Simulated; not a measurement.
# Yb4Zn12, a composed functional: a self-consistent calculation at fixed positions

Program: an electronic-structure code (development build), plane waves with its own PAW datasets. The cell is a known structure type with other elements put in, then strained and with its atoms displaced. It was generated, and needn't be a real material.

## Input

Lengths are in Å, energies in eV and positions fractional. Keys for the starting density, mixing and convergence are left out.

```yaml
crystal:
  lattice:
    - [6.890568, -0.056933, -0.156094]
    - [-0.037112, 4.367784, 0.026738]
    - [-0.235388, 0.061855, 10.029024]
  atoms:
    - { symbol: Yb, position: [0.268671, 0.269585, 0.334059] }
    - { symbol: Yb, position: [0.172265, 0.740027, 0.847006] }
    - { symbol: Yb, position: [0.780443, 0.235014, 0.18435] }
    - { symbol: Yb, position: [0.717229, 0.741091, 0.663537] }
    - { symbol: Zn, position: [0.92545, 0.233342, 0.871114] }
    - { symbol: Zn, position: [0.610127, 0.714271, 0.351512] }
    - { symbol: Zn, position: [0.43558, 0.194768, 0.652934] }
    - { symbol: Zn, position: [0.052738, 0.728671, 0.142729] }
    - { symbol: Zn, position: [0.192422, 0.200782, 0.02405] }
    - { symbol: Zn, position: [0.256667, 0.813569, 0.5367] }
    - { symbol: Zn, position: [0.708054, 0.254699, 0.449511] }
    - { symbol: Zn, position: [0.797105, 0.805739, 0.954767] }
    - { symbol: Zn, position: [0.559667, 0.320561, 0.906806] }
    - { symbol: Zn, position: [0.942307, 0.738174, 0.393195] }
    - { symbol: Zn, position: [0.061702, 0.255087, 0.599814] }
    - { symbol: Zn, position: [0.465619, 0.785236, 0.088838] }
kpoints:
  mp_grid: { grid: [3, 4, 2], shift: [0.0, 0.5, 0.0] }
magnetization:
  spin_polarized: false
scf:
  occupations: { method: fermi_dirac }
  lower_state_search: "off"
hamiltonian:
  pseudopotentials: { kind: paw }
  xc: { exchange: pbe, correlation: lyp }
basis:
  ecutwfc: 420
```

## Result

- Free energy: -94971.3731 eV per cell, -5935.7108 eV per atom (its zero depends on the PAW datasets)
- Energy extrapolated to zero smearing: -94971.1176 eV per cell
- Valence electrons: 240
- k-points at the start of the run: 12
- Spin: not polarised

Electrons near each atom are the smooth valence density's integral over a sphere (radii in Å: Yb 1.40, Zn 1.40). The spheres may overlap, only waves up to 11 Å⁻¹ are summed, and the values aren't ionic charges.

| Atom | Electrons |
|---|---|
| Yb 1 | 22.05 |
| Yb 2 | 22.15 |
| Yb 3 | 22.13 |
| Yb 4 | 22.06 |
| Zn 5 | 11.63 |
| Zn 6 | 11.51 |
| Zn 7 | 11.37 |
| Zn 8 | 11.39 |
| Zn 9 | 11.47 |
| Zn 10 | 11.43 |
| Zn 11 | 11.47 |
| Zn 12 | 11.55 |
| Zn 13 | 11.22 |
| Zn 14 | 11.42 |
| Zn 15 | 11.26 |
| Zn 16 | 11.19 |

Long-wave Fourier components of the smooth valence density, as its integral over the cell times exp(-iG·r), in electrons:

| h k l | d, Å | Re | Im |
|---|---|---|---|
| 0 0 1 | 10.021 | 1.91 | -2.46 |
| 1 0 0 | 6.884 | 12.3 | 7.26 |
| 1 0 -1 | 5.800 | 7.23 | -2.00 |
| 1 0 1 | 5.556 | 14.9 | 0.31 |
| 0 0 2 | 5.010 | 0.69 | 8.88 |
| 0 1 0 | 4.367 | 4.91 | 0.26 |
| 1 0 -2 | 4.143 | -15.4 | -16.2 |
| 0 1 1 | 4.021 | -20.2 | 6.02 |
| 0 1 -1 | 3.986 | 25.9 | 0.08 |
| 1 0 2 | 3.965 | 16.3 | -0.33 |
| 1 -1 0 | 3.715 | 6.17 | -8.90 |
| 1 1 0 | 3.661 | -3.56 | 2.16 |
| 1 -1 -1 | 3.524 | -23.2 | 2.88 |
| 1 1 -1 | 3.455 | 25.0 | 6.53 |

This state isn't known to be the ground state.
